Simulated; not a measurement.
# W2Se4, r2SCAN with spin-orbit coupling: a self-consistent calculation at fixed positions

Program: an electronic-structure code (development build), plane waves with its own PAW datasets. The cell is a known structure type with other elements put in, at an estimated volume. It was generated, and needn't be a real material.

## Input

Lengths are in Å, energies in eV and positions fractional. Keys for the starting density, mixing and convergence are left out.

```yaml
crystal:
  lattice:
    - [1.679192, 2.908446, 0.0]
    - [-1.679192, 2.908446, 0.0]
    - [0.0, 0.0, 13.201198]
  atoms:
    - { symbol: W, position: [0.33333, 0.33334, 0.25], spin: 1, spin_axis: [0.0, 0.0, 1.0] }
    - { symbol: W, position: [0.66667, 0.66666, 0.75], spin: 1, spin_axis: [0.0, 0.0, 1.0] }
    - { symbol: Se, position: [0.33333, 0.33334, 0.62] }
    - { symbol: Se, position: [0.66667, 0.66666, 0.12] }
    - { symbol: Se, position: [0.33333, 0.33334, 0.88] }
    - { symbol: Se, position: [0.66667, 0.66666, 0.38] }
kpoints:
  mp_grid: { grid: [6, 6, 2], shift: [0.0, 0.0, 0.5] }
magnetization:
  noncollinear: true
  spin_orbit: true
scf:
  occupations: { method: fermi_dirac }
hamiltonian:
  pseudopotentials: { kind: paw_fr }
  xc: r2scan
basis:
  ecutwfc: 500
```

## Result

- Free energy: -42648.9189 eV per cell, -7108.1531 eV per atom (its zero depends on the PAW datasets)
- Energy extrapolated to zero smearing: -42648.9183 eV per cell
- Valence electrons: 92
- k-points at the start of the run: 7
- Spin: spinor wavefunctions, with every site's spin moment under 0.01 μB

Electrons near each atom are the smooth valence density's integral over a sphere (radii in Å: W 1.40, Se 1.40). The spheres may overlap, only waves up to 11 Å⁻¹ are summed, and the values aren't ionic charges.

| Atom | Electrons |
|---|---|
| W 1 | 12.41 |
| W 2 | 12.41 |
| Se 3 | 15.16 |
| Se 4 | 15.16 |
| Se 5 | 15.16 |
| Se 6 | 15.16 |

Long-wave Fourier components of the smooth valence density, as its integral over the cell times exp(-iG·r), in electrons:

| h k l | d, Å | Re | Im |
|---|---|---|---|
| 0 0 2 | 6.601 | -20.4 | 0.00 |
| 0 0 4 | 3.300 | -29.6 | 0.00 |
| 1 1 0 | 2.908 | -28.4 | 0.00 |
| 0 1 0 | 2.908 | -28.4 | 0.00 |
| 1 0 0 | 2.908 | -28.4 | 0.00 |
| 1 1 1 | 2.840 | -13.0 | 0.00 |
| 1 1 -1 | 2.840 | 13.0 | 0.00 |
| 0 1 1 | 2.840 | 13.0 | 0.00 |
| 0 1 -1 | 2.840 | -13.0 | 0.00 |
| 1 0 1 | 2.840 | 13.0 | 0.00 |
| 1 0 -1 | 2.840 | -13.0 | 0.00 |
| 1 1 2 | 2.662 | 4.95 | 0.00 |
| 1 1 -2 | 2.662 | 4.95 | 0.00 |
| 0 1 2 | 2.662 | 4.95 | 0.00 |

This state isn't known to be the ground state.
